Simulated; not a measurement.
# Co2B6V2, PBE: a self-consistent calculation at fixed positions

Program: an electronic-structure code (development build), plane waves with its own PAW datasets. The cell is disordered. It was generated, and needn't be a real material.

## Input

Lengths are in Å, energies in eV and positions fractional. Keys for the starting density, mixing and convergence are left out.

```yaml
crystal:
  lattice:
    - [4.154898, 0.108266, 0.23738]
    - [-0.333555, 4.53753, 0.253053]
    - [-0.489411, 0.130242, 4.567428]
  atoms:
    - { symbol: Co, position: [0.677225, 0.848938, 0.26811] }
    - { symbol: Co, position: [0.219124, 0.493323, 0.338799] }
    - { symbol: B, position: [0.88705, 0.234225, 0.159248] }
    - { symbol: B, position: [0.630288, 0.256554, 0.444501] }
    - { symbol: V, position: [0.196378, 0.982349, 0.487494] }
    - { symbol: V, position: [0.955634, 0.640555, 0.892444] }
    - { symbol: B, position: [0.332619, 0.167229, 0.055364] }
    - { symbol: B, position: [0.816599, 0.090075, 0.76429] }
    - { symbol: B, position: [0.566025, 0.575207, 0.607794] }
    - { symbol: B, position: [0.457125, 0.756628, 0.896514] }
kpoints:
  mp_grid: { grid: [4, 4, 4], shift: [0.0, 0.0, 0.0] }
magnetization:
  spin_polarized: false
scf:
  occupations: { method: fermi_dirac }
  lower_state_search: "off"
hamiltonian:
  pseudopotentials: { kind: paw }
  xc: pbe
basis:
  ecutwfc: 420
```

## Result

- Free energy: -17008.5133 eV per cell, -1700.8513 eV per atom (its zero depends on the PAW datasets)
- Energy extrapolated to zero smearing: -17008.4106 eV per cell
- Valence electrons: 78
- k-points at the start of the run: 36
- Spin: not polarised

Electrons near each atom are the smooth valence density's integral over a sphere (radii in Å: Co 1.39, B 1.15, V 1.40). The spheres may overlap, only waves up to 11 Å⁻¹ are summed, and the values aren't ionic charges.

| Atom | Electrons |
|---|---|
| Co 1 | 17.79 |
| Co 2 | 17.72 |
| B 3 | 3.40 |
| B 4 | 3.40 |
| V 5 | 13.00 |
| V 6 | 12.94 |
| B 7 | 2.68 |
| B 8 | 2.92 |
| B 9 | 3.47 |
| B 10 | 3.20 |

Long-wave Fourier components of the smooth valence density, as its integral over the cell times exp(-iG·r), in electrons:

| h k l | d, Å | Re | Im |
|---|---|---|---|
| 0 0 1 | 4.572 | -10.5 | -20.0 |
| 0 1 0 | 4.534 | -1.26 | 16.6 |
| 1 0 0 | 4.155 | 5.75 | -4.81 |
| 0 1 1 | 3.373 | -2.20 | 2.96 |
| 1 0 -1 | 3.146 | 6.03 | 6.08 |
| 1 -1 0 | 3.126 | 2.39 | 9.66 |
| 0 1 -1 | 3.085 | -7.96 | 3.92 |
| 1 0 1 | 3.008 | 1.71 | 19.7 |
| 1 1 0 | 3.004 | -15.5 | 9.73 |
| 1 -1 -1 | 2.703 | -26.8 | 0.94 |
| 1 1 1 | 2.542 | 1.73 | 12.8 |
| 1 1 -1 | 2.481 | -14.7 | -7.87 |
| 1 -1 1 | 2.473 | 17.8 | -8.83 |
| 0 0 2 | 2.286 | -6.78 | 18.8 |

This state isn't known to be the ground state.
